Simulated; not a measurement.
# MnSnF6, PBE with spin-orbit coupling: a self-consistent calculation at fixed positions

Program: an electronic-structure code (development build), plane waves with its own PAW datasets. The cell is a known structure type with other elements put in, at an estimated volume. It was generated, and needn't be a real material.

## Input

Lengths are in Å, energies in eV and positions fractional. Keys for the starting density, mixing and convergence are left out.

```yaml
crystal:
  lattice:
    - [2.567211, 4.446537, 0.0]
    - [-2.567211, 4.446537, 0.0]
    - [-2.567211, 1.482176, 4.572018]
  atoms:
    - { symbol: Mn, position: [0.5, 0.0, 0.5], spin: 4.5, spin_axis: [-0.18728, 0.89365, 0.40781] }
    - { symbol: Sn, position: [0.0, 0.0, 0.0] }
    - { symbol: F, position: [0.421, 0.56, 0.249] }
    - { symbol: F, position: [0.019, 0.172, 0.249] }
    - { symbol: F, position: [0.809, 0.77, 0.249] }
    - { symbol: F, position: [0.579, 0.44, 0.751] }
    - { symbol: F, position: [0.981, 0.828, 0.751] }
    - { symbol: F, position: [0.191, 0.23, 0.751] }
kpoints:
  mp_grid: { grid: [4, 5, 4], shift: [0.0, 0.5, 0.5] }
magnetization:
  noncollinear: true
  spin_orbit: true
scf:
  occupations: { method: cold, width: 0.0934 }
hamiltonian:
  pseudopotentials: { kind: paw_fr }
  xc: pbe
basis:
  ecutwfc: 420
```

## Result

- Free energy: -14776.9606 eV per cell, -1847.1201 eV per atom (its zero depends on the PAW datasets)
- Energy extrapolated to zero smearing: -14776.9606 eV per cell
- Valence electrons: 71
- k-points at the start of the run: 40
- Spin: spinor wavefunctions
- Total spin moment of the cell: about (-0.9, 4.5, 2.0) μB

Electrons near each atom are the smooth valence density's integral over a sphere (radii in Å: Mn 1.40, Sn 1.40, F 0.96). The spheres may overlap, only waves up to 11 Å⁻¹ are summed, and the values aren't ionic charges. The spin moments are the program's own, under a smooth weight round each atom that overlaps its neighbours', so an atom can show some of a neighbour's spin and they needn't add up to the total.

| Atom | Electrons | Spin moment (x, y, z), μB |
|---|---|---|
| Mn 1 | 13.49 | -0.81, 3.88, 1.77 |
| Sn 2 | 13.06 | 0.00, 0.01, 0.00 |
| F 3 | 6.72 | -0.01, 0.06, 0.03 |
| F 4 | 6.72 | -0.01, 0.06, 0.03 |
| F 5 | 6.72 | -0.01, 0.06, 0.03 |
| F 6 | 6.72 | -0.01, 0.06, 0.03 |
| F 7 | 6.72 | -0.01, 0.06, 0.03 |
| F 8 | 6.72 | -0.01, 0.06, 0.03 |

Long-wave Fourier components of the smooth valence density, as its integral over the cell times exp(-iG·r), in electrons:

| h k l | d, Å | Re | Im |
|---|---|---|---|
| 0 0 1 | 4.572 | -1.59 | 0.00 |
| 0 1 1 | 4.230 | 4.06 | 0.00 |
| 1 0 0 | 4.230 | 4.06 | 0.00 |
| 1 1 0 | 4.230 | 4.06 | 0.00 |
| 0 1 0 | 3.731 | 16.6 | 0.00 |
| 1 0 -1 | 3.731 | 16.6 | 0.00 |
| 1 1 1 | 3.731 | 16.6 | 0.00 |
| 1 1 -1 | 2.715 | 20.6 | 0.00 |
| 0 1 2 | 2.715 | 20.6 | 0.00 |
| 1 0 1 | 2.715 | 20.6 | 0.00 |
| 1 -1 -1 | 2.567 | 3.13 | 0.00 |
| 1 2 1 | 2.567 | 3.13 | 0.00 |
| 2 1 0 | 2.567 | 3.13 | 0.00 |
| 0 1 -1 | 2.335 | -6.85 | 0.00 |

This state isn't known to be the ground state.
